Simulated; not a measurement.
# Co2Se2, r2SCAN +U: a self-consistent calculation at fixed positions

Program: an electronic-structure code (development build), plane waves with its own PAW datasets. The cell is a known structure type with other elements put in, at an estimated volume. It was generated, and needn't be a real material.

## Input

Lengths are in Å, energies in eV and positions fractional. Keys for the starting density, mixing and convergence are left out.

```yaml
crystal:
  lattice:
    - [2.661555, 5.32311, 2.661555]
    - [2.661555, 0.0, 2.661555]
    - [-2.661555, 0.0, 2.661555]
  atoms:
    - { symbol: Co, position: [0.0, 0.0, 0.0], spin: 3.0 }
    - { symbol: Co, position: [0.5, 0.0, 0.5], spin: 3.0 }
    - { symbol: Se, position: [0.0, 0.5, 0.5] }
    - { symbol: Se, position: [0.5, 0.5, 0.0] }
kpoints:
  mp_grid: { grid: [4, 6, 5], shift: [0.0, 0.5, 0.0] }
magnetization:
  spin_polarized: true
scf:
  occupations: { method: fermi_dirac }
hamiltonian:
  pseudopotentials: { kind: paw }
  xc: r2scan
  hubbard:
    projectors: all-electron-ortho-atomic
    sites: [{ species: Co, l: d, u_eff: 4.32 }]
    double_counting: amf
basis:
  ecutwfc: 500
```

## Result

- Free energy: -21224.1203 eV per cell, -5306.0301 eV per atom (its zero depends on the PAW datasets)
- Energy extrapolated to zero smearing: -21224.1196 eV per cell
- Valence electrons: 66
- k-points at the start of the run: 60 (the crystal's symmetry wasn't imposed)
- Spin: collinear
- Total spin moment of the cell: about 2.0 μB

Electrons near each atom are the smooth valence density's integral over a sphere (radii in Å: Co 1.39, Se 1.40). The spheres may overlap, only waves up to 11 Å⁻¹ are summed, and the values aren't ionic charges. The spin moments are the program's own, from other spheres that don't overlap.

| Atom | Electrons | Spin moment, μB |
|---|---|---|
| Co 1 | 15.96 | 0.90 |
| Co 2 | 15.96 | 0.90 |
| Se 3 | 15.25 | 0.06 |
| Se 4 | 15.25 | 0.06 |

Long-wave Fourier components of the smooth valence density, as the integral over the cell of the density times exp(-iG·r), in electrons:

| h k l | d, Å | Re | Im |
|---|---|---|---|
| 0 1 0 | 3.073 | 2.88 | 0.00 |
| 1 0 1 | 3.073 | 2.85 | 0.00 |
| 1 0 -1 | 3.073 | 2.85 | 0.00 |
| 2 1 0 | 3.073 | 2.88 | 0.00 |
| 1 1 1 | 2.662 | 43.2 | 0.00 |
| 1 1 -1 | 2.662 | 43.2 | 0.00 |
| 2 0 0 | 2.662 | 43.4 | 0.00 |
| 0 1 1 | 2.381 | -0.04 | 0.00 |
| 0 1 -1 | 2.381 | -0.04 | 0.00 |
| 2 1 1 | 2.381 | 0.04 | 0.00 |
| 2 1 -1 | 2.381 | 0.04 | 0.00 |
| 1 -1 0 | 2.173 | -0.07 | 0.00 |
| 3 1 0 | 2.173 | 0.07 | 0.00 |
| 0 0 2 | 1.882 | 32.5 | 0.00 |

A later search on this cell and these settings reached a state 1.3 meV per atom lower, so the state above isn't the ground state.
